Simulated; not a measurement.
# Mg4Li4Cl4, PBE: a self-consistent calculation at fixed positions

Program: an electronic-structure code (development build), plane waves with its own PAW datasets. The cell is a known structure type with other elements put in, then strained and with its atoms displaced. It was generated, and needn't be a real material.

## Input

Lengths are in Å, energies in eV and positions fractional. Keys for the starting density, mixing and convergence are left out.

```yaml
crystal:
  lattice:
    - [8.283914, -0.006729, 0.033692]
    - [-0.003296, 4.032649, -0.008914]
    - [0.0236, -0.012746, 5.778076]
  atoms:
    - { symbol: Mg, position: [0.156109, 0.246158, 0.012888] }
    - { symbol: Mg, position: [0.35766, 0.740967, 0.524478] }
    - { symbol: Mg, position: [0.649942, 0.251232, 0.492795] }
    - { symbol: Mg, position: [0.85301, 0.745089, 0.974897] }
    - { symbol: Li, position: [0.087848, 0.250819, 0.528682] }
    - { symbol: Li, position: [0.410326, 0.756174, 0.029543] }
    - { symbol: Li, position: [0.604386, 0.243105, 0.967143] }
    - { symbol: Li, position: [0.902499, 0.739226, 0.460991] }
    - { symbol: Cl, position: [0.378849, 0.24517, 0.262326] }
    - { symbol: Cl, position: [0.114768, 0.756576, 0.766408] }
    - { symbol: Cl, position: [0.886098, 0.263945, 0.242675] }
    - { symbol: Cl, position: [0.6279, 0.734933, 0.736169] }
kpoints:
  mp_grid: { grid: [2, 5, 3], shift: [0.0, 0.5, 0.0] }
magnetization:
  spin_polarized: false
scf:
  occupations: { method: fermi_dirac }
  lower_state_search: "off"
hamiltonian:
  pseudopotentials: { kind: paw }
  xc: pbe
basis:
  ecutwfc: 420
```

## Result

- Free energy: -12832.1772 eV per cell, -1069.3481 eV per atom (its zero depends on the PAW datasets)
- Energy extrapolated to zero smearing: -12832.1512 eV per cell
- Valence electrons: 80
- k-points at the start of the run: 16
- Spin: not polarised

Electrons near each atom are the smooth valence density's integral over a sphere (radii in Å: Mg 1.40, Li 1.40, Cl 1.28). The spheres may overlap, only waves up to 11 Å⁻¹ are summed, and the values aren't ionic charges.

| Atom | Electrons |
|---|---|
| Mg 1 | 9.11 |
| Mg 2 | 9.06 |
| Mg 3 | 9.11 |
| Mg 4 | 9.14 |
| Li 5 | 2.90 |
| Li 6 | 2.87 |
| Li 7 | 2.88 |
| Li 8 | 2.94 |
| Cl 9 | 6.36 |
| Cl 10 | 6.37 |
| Cl 11 | 6.37 |
| Cl 12 | 6.40 |

Long-wave Fourier components of the smooth valence density, as its integral over the cell times exp(-iG·r), in electrons:

| h k l | d, Å | Re | Im |
|---|---|---|---|
| 1 0 0 | 8.284 | 0.12 | 0.47 |
| 0 0 1 | 5.778 | -0.09 | 1.48 |
| 1 0 1 | 4.757 | 12.6 | -0.99 |
| 1 0 -1 | 4.721 | 14.1 | -0.65 |
| 2 0 0 | 4.142 | -4.98 | 0.49 |
| 0 1 0 | 4.033 | -1.06 | -0.04 |
| 1 -1 0 | 3.628 | 0.65 | -0.89 |
| 1 1 0 | 3.623 | -0.58 | -0.83 |
| 2 0 1 | 3.379 | 12.6 | -0.92 |
| 2 0 -1 | 3.353 | -14.7 | 0.40 |
| 0 1 -1 | 3.314 | 17.5 | 0.32 |
| 0 1 1 | 3.300 | -15.9 | 0.20 |
| 1 -1 1 | 3.083 | 18.1 | -0.70 |
| 1 1 -1 | 3.070 | -18.0 | -0.79 |

This state isn't known to be the ground state.
